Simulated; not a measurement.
# Li2O4H6, PBE: a self-consistent calculation at fixed positions

Program: an electronic-structure code (development build), plane waves with its own PAW datasets. The cell is strained, with displaced atoms. It was generated, and needn't be a real material.

## Input

Lengths are in Å, energies in eV and positions fractional. Keys for the starting density, mixing and convergence are left out.

```yaml
crystal:
  lattice:
    - [3.592886, 4.176625, 0.078395]
    - [3.593408, -4.177091, -0.04853]
    - [1.052356, -0.04592, -2.95282]
  atoms:
    - { symbol: Li, position: [0.347666, 0.677134, 0.484831] }
    - { symbol: Li, position: [0.653869, 0.356263, 0.509604] }
    - { symbol: O, position: [0.286475, 0.280484, 0.593401] }
    - { symbol: O, position: [0.722769, 0.729997, 0.369763] }
    - { symbol: O, position: [0.208983, 0.788759, 0.998409] }
    - { symbol: O, position: [0.790765, 0.212527, 0.988887] }
    - { symbol: H, position: [0.2658, 0.284572, 0.334104] }
    - { symbol: H, position: [0.74744, 0.73622, 0.662193] }
    - { symbol: H, position: [0.255198, 0.998886, 0.866937] }
    - { symbol: H, position: [0.022977, 0.746118, 0.124022] }
    - { symbol: H, position: [0.742834, 0.032666, 0.153745] }
    - { symbol: H, position: [0.972505, 0.224471, 0.852472] }
kpoints:
  mp_grid: { grid: [4, 4, 6], shift: [0.0, 0.0, 0.0] }
magnetization:
  spin_polarized: false
scf:
  occupations: { method: fermi_dirac }
  lower_state_search: "off"
hamiltonian:
  pseudopotentials: { kind: paw }
  xc: pbe
basis:
  ecutwfc: 420
```

## Result

- Free energy: -2779.2303 eV per cell, -231.6025 eV per atom (its zero depends on the PAW datasets)
- Energy extrapolated to zero smearing: -2779.2303 eV per cell
- Valence electrons: 36
- k-points at the start of the run: 52
- Spin: not polarised

Electrons near each atom are the smooth valence density's integral over a sphere (radii in Å: Li 1.40, O 0.95, H 0.66). The spheres may overlap, only waves up to 11 Å⁻¹ are summed, and the values aren't ionic charges.

| Atom | Electrons |
|---|---|
| Li 1 | 3.75 |
| Li 2 | 3.73 |
| O 3 | 5.99 |
| O 4 | 5.88 |
| O 5 | 5.96 |
| O 6 | 6.04 |
| H 7 | 1.48 |
| H 8 | 1.08 |
| H 9 | 0.80 |
| H 10 | 1.01 |
| H 11 | 1.07 |
| H 12 | 1.00 |

Long-wave Fourier components of the smooth valence density, as its integral over the cell times exp(-iG·r), in electrons:

| h k l | d, Å | Re | Im |
|---|---|---|---|
| 1 0 0 | 5.289 | -0.82 | 0.09 |
| 0 1 0 | 5.237 | -0.34 | 0.21 |
| 1 -1 0 | 4.175 | 0.66 | -0.15 |
| 1 1 0 | 3.389 | 3.90 | 0.25 |
| 0 0 1 | 2.956 | -1.01 | -0.50 |
| 0 1 1 | 2.945 | 12.1 | 0.55 |
| 1 0 1 | 2.892 | 11.4 | 0.77 |
| 1 1 1 | 2.719 | 11.3 | 0.82 |
| 2 0 0 | 2.645 | -17.2 | 0.54 |
| 0 2 0 | 2.619 | -17.6 | 0.68 |
| 2 -1 0 | 2.584 | -5.22 | 0.22 |
| 1 -2 0 | 2.566 | -4.35 | 0.73 |
| 1 -1 -1 | 2.448 | -12.5 | 0.84 |
| 1 -1 1 | 2.378 | -11.3 | -0.74 |

This state isn't known to be the ground state.
